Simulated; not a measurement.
# PtSe2, r2SCAN: a self-consistent calculation at fixed positions

Program: an electronic-structure code (development build), plane waves with its own PAW datasets. The cell is strained, with displaced atoms. It was generated, and needn't be a real material.

## Input

Lengths are in Å, energies in eV and positions fractional. Keys for the starting density, mixing and convergence are left out.

```yaml
crystal:
  lattice:
    - [1.897431, 3.300569, 0.002388]
    - [-1.889448, 3.29596, -0.002216]
    - [0.006258, 0.000135, 5.155478]
  atoms:
    - { symbol: Pt, position: [0.005146, 0.061723, 0.03482] }
    - { symbol: Se, position: [0.307109, 0.311547, 0.308968] }
    - { symbol: Se, position: [0.760032, 0.656466, 0.808878] }
kpoints:
  mp_grid: { grid: [6, 6, 4], shift: [0.0, 0.0, 0.0] }
magnetization:
  spin_polarized: false
scf:
  occupations: { method: gaussian, width: 0.0512 }
  lower_state_search: "off"
hamiltonian:
  pseudopotentials: { kind: paw }
  xc: r2scan
basis:
  ecutwfc: 500
```

## Result

- Free energy: -23493.4128 eV per cell, -7831.1376 eV per atom (its zero depends on the PAW datasets)
- Energy extrapolated to zero smearing: -23493.4119 eV per cell
- Valence electrons: 50
- k-points at the start of the run: 76
- Spin: not polarised

Electrons near each atom are the smooth valence density's integral over a sphere (radii in Å: Pt 1.40, Se 1.40). The spheres may overlap, only waves up to 11 Å⁻¹ are summed, and the values aren't ionic charges.

| Atom | Electrons |
|---|---|
| Pt 1 | 17.21 |
| Se 2 | 15.08 |
| Se 3 | 15.22 |

Long-wave Fourier components of the smooth valence density, as its integral over the cell times exp(-iG·r), in electrons:

| h k l | d, Å | Re | Im |
|---|---|---|---|
| 0 0 1 | 5.155 | 14.5 | -3.25 |
| 1 1 0 | 3.298 | -7.62 | -2.77 |
| 1 0 0 | 3.288 | 8.37 | 0.32 |
| 0 1 0 | 3.281 | 0.16 | -5.47 |
| 1 1 1 | 2.778 | 18.9 | -11.6 |
| 1 1 -1 | 2.778 | -1.99 | -5.19 |
| 1 0 1 | 2.775 | -7.29 | 8.68 |
| 0 1 -1 | 2.770 | 26.0 | 6.46 |
| 1 0 -1 | 2.769 | 29.9 | 5.07 |
| 0 1 1 | 2.765 | -9.29 | -0.92 |
| 0 0 2 | 2.578 | -6.00 | 9.23 |
| 1 1 2 | 2.031 | 12.5 | -14.5 |
| 1 1 -2 | 2.031 | 16.9 | 7.59 |
| 1 0 2 | 2.031 | 7.20 | -4.85 |

This state isn't known to be the ground state.
